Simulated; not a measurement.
# Y2Si2O7, PBE: a self-consistent calculation at fixed positions

Program: an electronic-structure code (development build), plane waves with its own PAW datasets. The cell is strained, with displaced atoms. It was generated, and needn't be a real material.

## Input

Lengths are in Å, energies in eV and positions fractional. Keys for the starting density, mixing and convergence are left out.

```yaml
crystal:
  lattice:
    - [3.515165, 4.624692, -0.052835]
    - [3.28785, -4.450423, -0.063371]
    - [1.027833, 0.018898, -4.575328]
  atoms:
    - { symbol: "Y", position: [0.317502, 0.69566, 0.005766] }
    - { symbol: "Y", position: [0.698754, 0.311075, 0.006905] }
    - { symbol: Si, position: [0.219635, 0.234215, 0.570233] }
    - { symbol: Si, position: [0.787065, 0.771739, 0.428895] }
    - { symbol: O, position: [0.012669, 0.0034, 0.486441] }
    - { symbol: O, position: [0.390293, 0.363722, 0.278827] }
    - { symbol: O, position: [0.626752, 0.647141, 0.730924] }
    - { symbol: O, position: [0.376286, 0.067554, 0.772499] }
    - { symbol: O, position: [0.92553, 0.626916, 0.238101] }
    - { symbol: O, position: [0.619298, 0.924903, 0.215233] }
    - { symbol: O, position: [0.070175, 0.368846, 0.777443] }
kpoints:
  mp_grid: { grid: [4, 4, 4], shift: [0.5, 0.5, 0.5] }
magnetization:
  spin_polarized: false
scf:
  occupations: { method: gaussian, width: 0.0929 }
  lower_state_search: "off"
hamiltonian:
  pseudopotentials: { kind: paw }
  xc: pbe
basis:
  ecutwfc: 420
```

## Result

- Free energy: -12957.5233 eV per cell, -1177.9567 eV per atom (its zero depends on the PAW datasets)
- Energy extrapolated to zero smearing: -12957.5233 eV per cell
- Valence electrons: 72
- k-points at the start of the run: 32
- Spin: not polarised

Electrons near each atom are the smooth valence density's integral over a sphere (radii in Å: Y 1.40, Si 1.40, O 0.95). The spheres may overlap, only waves up to 11 Å⁻¹ are summed, and the values aren't ionic charges.

| Atom | Electrons |
|---|---|
| Y 1 | 9.10 |
| Y 2 | 9.09 |
| Si 3 | 7.47 |
| Si 4 | 7.45 |
| O 5 | 5.99 |
| O 6 | 5.99 |
| O 7 | 5.97 |
| O 8 | 5.80 |
| O 9 | 5.90 |
| O 10 | 5.80 |
| O 11 | 5.87 |

Long-wave Fourier components of the smooth valence density, as the integral over the cell of the density times exp(-iG·r), in electrons:

| h k l | d, Å | Re | Im |
|---|---|---|---|
| 1 0 0 | 5.471 | -5.71 | 0.29 |
| 0 1 0 | 5.216 | -4.14 | 0.38 |
| 0 0 1 | 4.557 | 7.61 | -1.00 |
| 1 -1 0 | 4.533 | 2.09 | -0.20 |
| 1 0 1 | 3.890 | -3.66 | 0.98 |
| 0 1 1 | 3.805 | -3.22 | 0.56 |
| 1 1 0 | 3.303 | -4.74 | -1.79 |
| 1 -1 -1 | 3.220 | -15.7 | 1.51 |
| 1 0 -1 | 3.210 | -13.5 | 0.68 |
| 1 -1 1 | 3.208 | -19.2 | 1.29 |
| 0 1 -1 | 3.151 | -11.6 | -0.03 |
| 1 1 1 | 3.036 | 20.4 | -2.22 |
| 2 -1 0 | 2.802 | 4.15 | -0.80 |
| 2 0 0 | 2.736 | 2.53 | 0.18 |

This state isn't known to be the ground state.
